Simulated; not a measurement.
# O8Na4Er4, PBE: a self-consistent calculation at fixed positions

Program: an electronic-structure code (development build), plane waves with its own PAW datasets. The cell matches entry 2106964 of the Crystallography Open Database, at 1.031 times its volume per atom.

## Input

Lengths are in Å, energies in eV and positions fractional. Keys for the starting density, mixing and convergence are left out.

```yaml
crystal:
  lattice:
    - [5.02114486, 6.63255855, 0.0]
    - [5.02114486, -6.63255855, 0.0]
    - [5.08740983, 0.0, -3.33291876]
  symmetry: { detect: false, time_reversal: true }
  atoms:
    - { symbol: O, position: [0.3025, 0.1775, 0.75] }
    - { symbol: O, position: [0.8225, 0.6975, 0.75] }
    - { symbol: O, position: [0.6975, 0.8225, 0.25] }
    - { symbol: O, position: [0.1775, 0.3025, 0.25] }
    - { symbol: O, position: [0.562, 0.938, 0.7] }
    - { symbol: O, position: [0.062, 0.438, 0.8] }
    - { symbol: O, position: [0.438, 0.062, 0.3] }
    - { symbol: O, position: [0.938, 0.562, 0.2] }
    - { symbol: Na, position: [0.562, 0.438, 0.75] }
    - { symbol: Na, position: [0.438, 0.562, 0.25] }
    - { symbol: Na, position: [0.812, 0.188, 0.75] }
    - { symbol: Na, position: [0.188, 0.812, 0.25] }
    - { symbol: Er, position: [0.312, 0.688, 0.75], spin: 3.0 }
    - { symbol: Er, position: [0.688, 0.312, 0.25], spin: 3.0 }
    - { symbol: Er, position: [0.054, 0.946, 0.75], spin: 3.0 }
    - { symbol: Er, position: [0.946, 0.054, 0.25], spin: 3.0 }
kpoints:
  mp_grid: { grid: [4, 4, 5], shift: [0.5, 0.5, 0.0] }
magnetization:
  spin_polarized: true
scf:
  occupations: { method: fermi_dirac }
  lower_state_search: standard
hamiltonian:
  pseudopotentials: { kind: paw }
  xc: pbe
basis:
  ecutwfc: 420
```

## Result

- Free energy: -58856.1352 eV per cell, -3678.5084 eV per atom (its zero depends on the PAW datasets)
- Energy extrapolated to zero smearing: -58856.0998 eV per cell
- Valence electrons: 172
- k-points at the start of the run: 40
- Spin: collinear
- Total spin moment of the cell: about 12.0 μB

Electrons near each atom are the smooth valence density's integral over a sphere (radii in Å: O 0.95, Na 1.40, Er 1.40). The spheres may overlap, only waves up to 11 Å⁻¹ are summed, and the values aren't ionic charges. The spin moments are the program's own, from other spheres that don't overlap.

| Atom | Electrons | Spin moment, μB |
|---|---|---|
| O 1 | 5.66 | 0.04 |
| O 2 | 5.66 | 0.04 |
| O 3 | 5.66 | 0.04 |
| O 4 | 5.66 | 0.04 |
| O 5 | 5.68 | 0.05 |
| O 6 | 5.68 | 0.05 |
| O 7 | 5.68 | 0.05 |
| O 8 | 5.68 | 0.05 |
| Na 9 | 8.43 | 0.00 |
| Na 10 | 8.43 | 0.00 |
| Na 11 | 8.40 | 0.00 |
| Na 12 | 8.40 | 0.00 |
| Er 13 | 20.08 | 2.88 |
| Er 14 | 20.08 | 2.88 |
| Er 15 | 19.99 | 2.85 |
| Er 16 | 19.99 | 2.85 |

Long-wave Fourier components of the smooth valence density, as its integral over the cell times exp(-iG·r), in electrons:

| h k l | d, Å | Re | Im |
|---|---|---|---|
| 1 -1 0 | 6.633 | 2.55 | 0.00 |
| 0 1 1 | 5.163 | -32.9 | 0.00 |
| 1 0 1 | 5.163 | 32.9 | 0.00 |
| 0 1 0 | 5.083 | 13.4 | 0.00 |
| 1 0 0 | 5.083 | 13.4 | 0.00 |
| 0 2 1 | 4.003 | 3.23 | 0.00 |
| 2 0 1 | 4.003 | -3.23 | 0.00 |
| 1 -2 -1 | 3.471 | -5.66 | -0.01 |
| 2 -1 1 | 3.471 | 5.66 | -0.01 |
| 1 -2 0 | 3.447 | 27.2 | 0.00 |
| 2 -1 0 | 3.447 | 27.2 | 0.00 |
| 2 -2 0 | 3.316 | 7.47 | 0.00 |
| 1 -1 1 | 2.978 | -1.43 | 0.00 |
| 1 -1 -1 | 2.978 | 1.43 | 0.00 |

This state isn't known to be the ground state. An open f shell has many self-consistent states, and a run often ends in a higher one.
